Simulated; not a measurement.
# Ni2O6Y2, PBE +U: a self-consistent calculation at fixed positions

Program: an electronic-structure code (development build), plane waves with its own PAW datasets. The cell is a known structure type with other elements put in, at an estimated volume. It was generated, and needn't be a real material.

## Input

Lengths are in Å, energies in eV and positions fractional. Keys for the starting density, mixing and convergence are left out.

```yaml
crystal:
  lattice:
    - [0.0, 3.86516126, 3.86516126]
    - [3.86516126, 0.0, 3.86516126]
    - [3.86516126, 3.86516126, 0.0]
  atoms:
    - { symbol: Ni, position: [0.0, 0.0, 0.0], spin: 3.0 }
    - { symbol: Ni, position: [0.5, 0.5, 0.5], spin: -3.0 }
    - { symbol: O, position: [0.75, 0.25, 0.25] }
    - { symbol: O, position: [0.25, 0.75, 0.75] }
    - { symbol: O, position: [0.25, 0.75, 0.25] }
    - { symbol: O, position: [0.75, 0.25, 0.75] }
    - { symbol: O, position: [0.25, 0.25, 0.75] }
    - { symbol: O, position: [0.75, 0.75, 0.25] }
    - { symbol: "Y", position: [0.25, 0.25, 0.25] }
    - { symbol: "Y", position: [0.75, 0.75, 0.75] }
kpoints:
  mp_grid: { grid: [4, 4, 4], shift: [0.0, 0.0, 0.0] }
magnetization:
  spin_polarized: true
scf:
  occupations: { method: fermi_dirac, width: 0.0677 }
  lower_state_search: "off"
hamiltonian:
  pseudopotentials: { kind: paw }
  xc: pbe
  hubbard:
    projectors: all-electron-ortho-atomic
    sites: [{ species: Ni, l: d, u_eff: 3.95 }]
basis:
  ecutwfc: 420
```

## Result

- Free energy: -22782.5693 eV per cell, -2278.2569 eV per atom (its zero depends on the PAW datasets)
- Energy extrapolated to zero smearing: -22782.5527 eV per cell
- Valence electrons: 94
- k-points at the start of the run: 8
- Spin: collinear
- Total spin moment of the cell: about -2.0 μB

Electrons near each atom are the smooth valence density's integral over a sphere (radii in Å: Ni 1.38, O 0.95, Y 1.40). The spheres may overlap, only waves up to 11 Å⁻¹ are summed, and the values aren't ionic charges. The spin moments are the program's own, from other spheres that don't overlap.

| Atom | Electrons | Spin moment, μB |
|---|---|---|
| Ni 1 | 18.53 | -1.15 |
| Ni 2 | 18.53 | -1.15 |
| O 3 | 5.65 | 0.07 |
| O 4 | 5.65 | 0.07 |
| O 5 | 5.65 | 0.07 |
| O 6 | 5.65 | 0.07 |
| O 7 | 5.65 | 0.07 |
| O 8 | 5.65 | 0.07 |
| Y 9 | 8.48 | 0.00 |
| Y 10 | 8.48 | 0.00 |

Long-wave Fourier components of the smooth valence density, as the integral over the cell of the density times exp(-iG·r), in electrons:

| h k l | d, Å | Re | Im |
|---|---|---|---|
| 1 1 0 | 3.865 | 26.6 | 0.00 |
| 0 1 1 | 3.865 | 26.6 | 0.00 |
| 1 0 1 | 3.865 | 26.6 | 0.00 |
| 1 -1 0 | 2.733 | 26.4 | 0.00 |
| 0 1 -1 | 2.733 | 26.4 | 0.00 |
| 1 0 -1 | 2.733 | 26.4 | 0.00 |
| 1 2 1 | 2.733 | 26.4 | 0.00 |
| 2 1 1 | 2.733 | 26.4 | 0.00 |
| 1 1 2 | 2.733 | 26.4 | 0.00 |
| 0 2 0 | 2.232 | -5.02 | 0.00 |
| 2 0 0 | 2.232 | -5.02 | 0.00 |
| 0 0 2 | 2.232 | -5.02 | 0.00 |
| 2 2 2 | 2.232 | -5.02 | 0.00 |
| 2 2 0 | 1.933 | 42.6 | 0.00 |

This state isn't known to be the ground state.
